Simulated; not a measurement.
# CaSi2Hg2, r2SCAN: a self-consistent calculation at fixed positions

Program: an electronic-structure code (development build), plane waves with its own PAW datasets. The cell is a known structure type with other elements put in, then strained and with its atoms displaced. It was generated, and needn't be a real material.

## Input

Lengths are in Å, energies in eV and positions fractional. Keys for the starting density, mixing and convergence are left out.

```yaml
crystal:
  lattice:
    - [4.53075, 0.100141, 0.086742]
    - [-2.17865, 3.819274, -0.057251]
    - [0.140503, -0.02596, 7.324899]
  atoms:
    - { symbol: Ca, position: [0.023983, 0.010786, 0.982622] }
    - { symbol: Si, position: [0.381593, 0.708406, 0.639759] }
    - { symbol: Si, position: [0.678014, 0.357582, 0.396536] }
    - { symbol: Hg, position: [0.300011, 0.610305, 0.255055] }
    - { symbol: Hg, position: [0.644293, 0.301278, 0.763768] }
kpoints:
  mp_grid: { grid: [5, 5, 3], shift: [0.5, 0.0, 0.0] }
magnetization:
  spin_polarized: false
scf:
  occupations: { method: cold, width: 0.0152 }
  lower_state_search: "off"
hamiltonian:
  pseudopotentials: { kind: paw }
  xc: r2scan
basis:
  ecutwfc: 500
```

## Result

- Free energy: -30754.0358 eV per cell, -6150.8072 eV per atom (its zero depends on the PAW datasets)
- Energy extrapolated to zero smearing: -30754.0357 eV per cell
- Valence electrons: 58
- k-points at the start of the run: 38
- Spin: not polarised

Electrons near each atom are the smooth valence density's integral over a sphere (radii in Å: Ca 1.40, Si 1.40, Hg 1.40). The spheres may overlap, only waves up to 11 Å⁻¹ are summed, and the values aren't ionic charges.

| Atom | Electrons |
|---|---|
| Ca 1 | 8.37 |
| Si 2 | 3.04 |
| Si 3 | 2.95 |
| Hg 4 | 18.68 |
| Hg 5 | 18.80 |

Long-wave Fourier components of the smooth valence density, as its integral over the cell times exp(-iG·r), in electrons:

| h k l | d, Å | Re | Im |
|---|---|---|---|
| 0 0 1 | 7.321 | 5.09 | 1.41 |
| 1 0 0 | 3.984 | -9.53 | -3.11 |
| 0 1 0 | 3.866 | -11.1 | -4.73 |
| 1 -1 0 | 3.831 | -8.65 | 0.84 |
| 0 0 2 | 3.660 | -22.2 | 4.79 |
| 1 0 1 | 3.544 | -16.1 | -4.08 |
| 1 0 -1 | 3.457 | 29.0 | 4.06 |
| 1 -1 1 | 3.447 | 29.1 | -3.67 |
| 0 1 -1 | 3.431 | -13.2 | -9.07 |
| 0 1 1 | 3.407 | 27.0 | 5.33 |
| 1 -1 -1 | 3.344 | -16.0 | 0.24 |
| 1 0 2 | 2.736 | 13.7 | 1.38 |
| 1 -1 2 | 2.697 | 17.5 | -2.09 |
| 0 1 -2 | 2.669 | 14.3 | 2.96 |

This state isn't known to be the ground state.
